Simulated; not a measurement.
# MoCrO6Sr2, PBE +U: a self-consistent calculation at fixed positions

Program: an electronic-structure code (development build), plane waves with its own PAW datasets. The cell is a known structure type with other elements put in, at an estimated volume. It was generated, and needn't be a real material.

## Input

Lengths are in Å, energies in eV and positions fractional. Keys for the starting density, mixing and convergence are left out.

```yaml
crystal:
  lattice:
    - [0.0, 5.6282404, 0.0]
    - [5.6282404, 0.0, 0.0]
    - [2.8141202, 2.8141202, -4.0182354]
  atoms:
    - { symbol: Mo, position: [0.5, 0.5, 0.0] }
    - { symbol: Cr, position: [0.0, 0.0, 0.0] }
    - { symbol: O, position: [0.2277, 0.2861, 0.0] }
    - { symbol: O, position: [0.2861, 0.7723, 0.0] }
    - { symbol: O, position: [0.7723, 0.7139, 0.0] }
    - { symbol: O, position: [0.7139, 0.2277, 0.0] }
    - { symbol: O, position: [0.2571, 0.2571, 0.4858] }
    - { symbol: O, position: [0.7429, 0.7429, 0.5142] }
    - { symbol: Sr, position: [0.75, 0.25, 0.5] }
    - { symbol: Sr, position: [0.25, 0.75, 0.5] }
kpoints:
  mp_grid: { grid: [4, 4, 5], shift: [0.0, 0.0, 0.5] }
magnetization:
  spin_polarized: true
scf:
  occupations: { method: fermi_dirac }
hamiltonian:
  pseudopotentials: { kind: paw }
  xc: pbe
  hubbard:
    projectors: all-electron-ortho-atomic
    sites: [{ species: Cr, l: d, u_eff: 5.19 }]
    double_counting: amf
basis:
  ecutwfc: 420
```

## Result

- Free energy: -18838.6837 eV per cell, -1883.8684 eV per atom (its zero depends on the PAW datasets)
- Energy extrapolated to zero smearing: -18838.6796 eV per cell
- Valence electrons: 84
- k-points at the start of the run: 42
- Spin: collinear, with every site's spin moment under 0.01 μB

Electrons near each atom are the smooth valence density's integral over a sphere (radii in Å: Mo 1.40, Cr 1.40, O 0.95, Sr 1.40). The spheres may overlap, only waves up to 11 Å⁻¹ are summed, and the values aren't ionic charges.

| Atom | Electrons |
|---|---|
| Mo 1 | 13.53 |
| Cr 2 | 13.65 |
| O 3 | 5.73 |
| O 4 | 5.72 |
| O 5 | 5.73 |
| O 6 | 5.72 |
| O 7 | 5.72 |
| O 8 | 5.72 |
| Sr 9 | 8.03 |
| Sr 10 | 8.03 |

Eigenvalues of the Hubbard occupation matrices (spin up; spin down):

- Cr 2 3d: 0.07 0.16 0.17 0.93 0.97; 0.07 0.16 0.17 0.93 0.97

Long-wave Fourier components of the smooth valence density, as its integral over the cell times exp(-iG·r), in electrons:

| h k l | d, Å | Re | Im |
|---|---|---|---|
| 0 1 0 | 4.610 | -0.26 | 0.00 |
| 0 1 1 | 4.610 | -0.26 | 0.00 |
| 1 0 0 | 4.610 | -0.27 | 0.00 |
| 1 0 1 | 4.610 | -0.27 | 0.00 |
| 0 0 1 | 4.018 | 18.5 | 0.00 |
| 1 1 1 | 3.980 | 17.7 | 0.00 |
| 1 -1 0 | 3.980 | 17.7 | 0.00 |
| 1 1 0 | 2.828 | 15.4 | 0.00 |
| 1 1 2 | 2.828 | 15.4 | 0.00 |
| 1 -1 1 | 2.828 | 15.4 | 0.00 |
| 1 -1 -1 | 2.828 | 15.4 | 0.00 |
| 0 2 1 | 2.814 | 17.1 | 0.00 |
| 2 0 1 | 2.814 | 17.0 | 0.00 |
| 0 1 2 | 2.419 | 2.53 | 0.00 |

This state isn't known to be the ground state.
